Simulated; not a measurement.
# SiC4O4, RPBE: a self-consistent calculation at fixed positions

Program: an electronic-structure code (development build), plane waves with its own PAW datasets. The system is an isolated atom, molecule or cluster in a periodic box.

## Input

Lengths are in Å, energies in eV and positions fractional. Keys for the starting density, mixing and convergence are left out.

```yaml
crystal:
  lattice:
    - [16.09009, 0.0, 0.0]
    - [0.0, 16.726266, 0.0]
    - [0.0, 0.0, 15.089627]
  atoms:
    - { symbol: Si, position: [0.502418463, 0.495624465, 0.502875829] }
    - { symbol: C, position: [0.520098103, 0.410330028, 0.446103507] }
    - { symbol: O, position: [0.531144206, 0.347998846, 0.411400508] }
    - { symbol: C, position: [0.581087228, 0.473133497, 0.573906763] }
    - { symbol: O, position: [0.638241832, 0.467083251, 0.614256778] }
    - { symbol: C, position: [0.476896427, 0.585224303, 0.558795057] }
    - { symbol: O, position: [0.465098751, 0.652001154, 0.596202893] }
    - { symbol: C, position: [0.415532076, 0.513832152, 0.436184622] }
    - { symbol: O, position: [0.361758168, 0.527136948, 0.385743222] }
kpoints:
  mp_grid: { grid: [1, 1, 1], shift: [0.0, 0.0, 0.0] }
magnetization:
  spin_polarized: false
scf:
  occupations: { method: fermi_dirac }
  lower_state_search: "off"
hamiltonian:
  pseudopotentials: { kind: paw }
  xc: rpbe
basis:
  ecutwfc: 420
```

## Result

- Free energy: -3916.4453 eV per cell, -435.1606 eV per atom (its zero depends on the PAW datasets)
- Energy extrapolated to zero smearing: -3916.4419 eV per cell
- Valence electrons: 44
- k-points at the start of the run: 1
- Spin: not polarised

Electrons near each atom are the smooth valence density's integral over a sphere (radii in Å: Si 1.40, C 1.06, O 0.95). The spheres may overlap, only waves up to 11 Å⁻¹ are summed, and the values aren't ionic charges.

| Atom | Electrons |
|---|---|
| Si 1 | 5.62 |
| C 2 | 4.91 |
| O 3 | 5.92 |
| C 4 | 5.27 |
| O 5 | 6.07 |
| C 6 | 4.43 |
| O 7 | 5.76 |
| C 8 | 4.87 |
| O 9 | 5.93 |

Long-wave Fourier components of the smooth valence density, as its integral over the cell times exp(-iG·r), in electrons:

| h k l | d, Å | Re | Im |
|---|---|---|---|
| 0 1 0 | 16.726 | -36.7 | -0.67 |
| 1 0 0 | 16.090 | -37.6 | -0.27 |
| 0 0 1 | 15.090 | -36.9 | 0.63 |
| 1 1 0 | 11.596 | 35.4 | 0.83 |
| 1 -1 0 | 11.596 | 25.9 | -0.34 |
| 0 1 1 | 11.204 | 25.9 | 0.25 |
| 0 1 -1 | 11.204 | 35.7 | 1.19 |
| 1 0 1 | 11.007 | 26.1 | -0.36 |
| 1 0 -1 | 11.007 | 37.7 | 0.82 |
| 1 1 1 | 9.194 | -18.4 | -0.13 |
| 1 1 -1 | 9.194 | -41.4 | -1.61 |
| 1 -1 1 | 9.194 | -21.2 | 0.58 |
| 1 -1 -1 | 9.194 | -23.3 | 0.26 |
| 0 2 0 | 8.363 | 20.4 | 1.18 |

This state isn't known to be the ground state.
